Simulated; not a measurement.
# CrCl3Rb, PBE +U: a self-consistent calculation at fixed positions

Program: an electronic-structure code (development build), plane waves with its own PAW datasets. The cell is a known structure type with other elements put in, at an estimated volume. It was generated, and needn't be a real material.

## Input

Lengths are in Å, energies in eV and positions fractional. Keys for the starting density, mixing and convergence are left out.

```yaml
crystal:
  lattice:
    - [5.05875973, 0.0, 0.0]
    - [0.0, 5.05875973, 0.0]
    - [0.0, 0.0, 5.05875973]
  atoms:
    - { symbol: Cr, position: [0.0, 0.0, 0.0], spin: 4.0 }
    - { symbol: Cl, position: [0.5, 0.0, 0.0] }
    - { symbol: Cl, position: [0.0, 0.5, 0.0] }
    - { symbol: Cl, position: [0.0, 0.0, 0.5] }
    - { symbol: Rb, position: [0.5, 0.5, 0.5] }
kpoints:
  mp_grid: { grid: [4, 4, 4], shift: [0.0, 0.0, 0.0] }
magnetization:
  spin_polarized: true
scf:
  occupations: { method: fermi_dirac }
hamiltonian:
  pseudopotentials: { kind: paw }
  xc: pbe
  hubbard:
    projectors: all-electron-ortho-atomic
    sites: [{ species: Cr, l: d, u_eff: 3.6 }]
basis:
  ecutwfc: 420
```

## Result

- Free energy: -9889.0939 eV per cell, -1977.8188 eV per atom (its zero depends on the PAW datasets)
- Energy extrapolated to zero smearing: -9889.0796 eV per cell
- Valence electrons: 44
- k-points at the start of the run: 36 (the crystal's symmetry wasn't imposed)
- Spin: collinear
- Total spin moment of the cell: about 4.0 μB

Electrons near each atom are the smooth valence density's integral over a sphere (radii in Å: Cr 1.40, Cl 1.28, Rb 1.40). The spheres may overlap, only waves up to 11 Å⁻¹ are summed, and the values aren't ionic charges. The spin moments are the program's own, from other spheres that don't overlap.

| Atom | Electrons | Spin moment, μB |
|---|---|---|
| Cr 1 | 12.90 | 3.63 |
| Cl 2 | 6.25 | -0.04 |
| Cl 3 | 6.25 | -0.03 |
| Cl 4 | 6.25 | -0.04 |
| Rb 5 | 7.44 | 0.00 |

Eigenvalues of the Hubbard occupation matrices (spin up; spin down):

- Cr 1 3d: 0.52 0.81 0.99 0.99 0.99; 0.03 0.03 0.03 0.10 0.10

Long-wave Fourier components of the smooth valence density, as its integral over the cell times exp(-iG·r), in electrons:

| h k l | d, Å | Re | Im |
|---|---|---|---|
| 0 0 1 | 5.059 | 10.8 | 0.00 |
| 0 1 0 | 5.059 | 10.7 | 0.00 |
| 1 0 0 | 5.059 | 10.8 | 0.00 |
| 0 1 1 | 3.577 | 10.9 | 0.00 |
| 0 1 -1 | 3.577 | 10.9 | 0.00 |
| 1 0 1 | 3.577 | 10.9 | 0.00 |
| 1 0 -1 | 3.577 | 10.9 | 0.00 |
| 1 1 0 | 3.577 | 10.9 | 0.00 |
| 1 -1 0 | 3.577 | 10.9 | 0.00 |
| 1 1 1 | 2.921 | -5.01 | 0.00 |
| 1 1 -1 | 2.921 | -5.01 | 0.00 |
| 1 -1 1 | 2.921 | -5.01 | 0.00 |
| 1 -1 -1 | 2.921 | -5.01 | 0.00 |
| 0 0 2 | 2.529 | 19.4 | 0.00 |

This state isn't known to be the ground state.
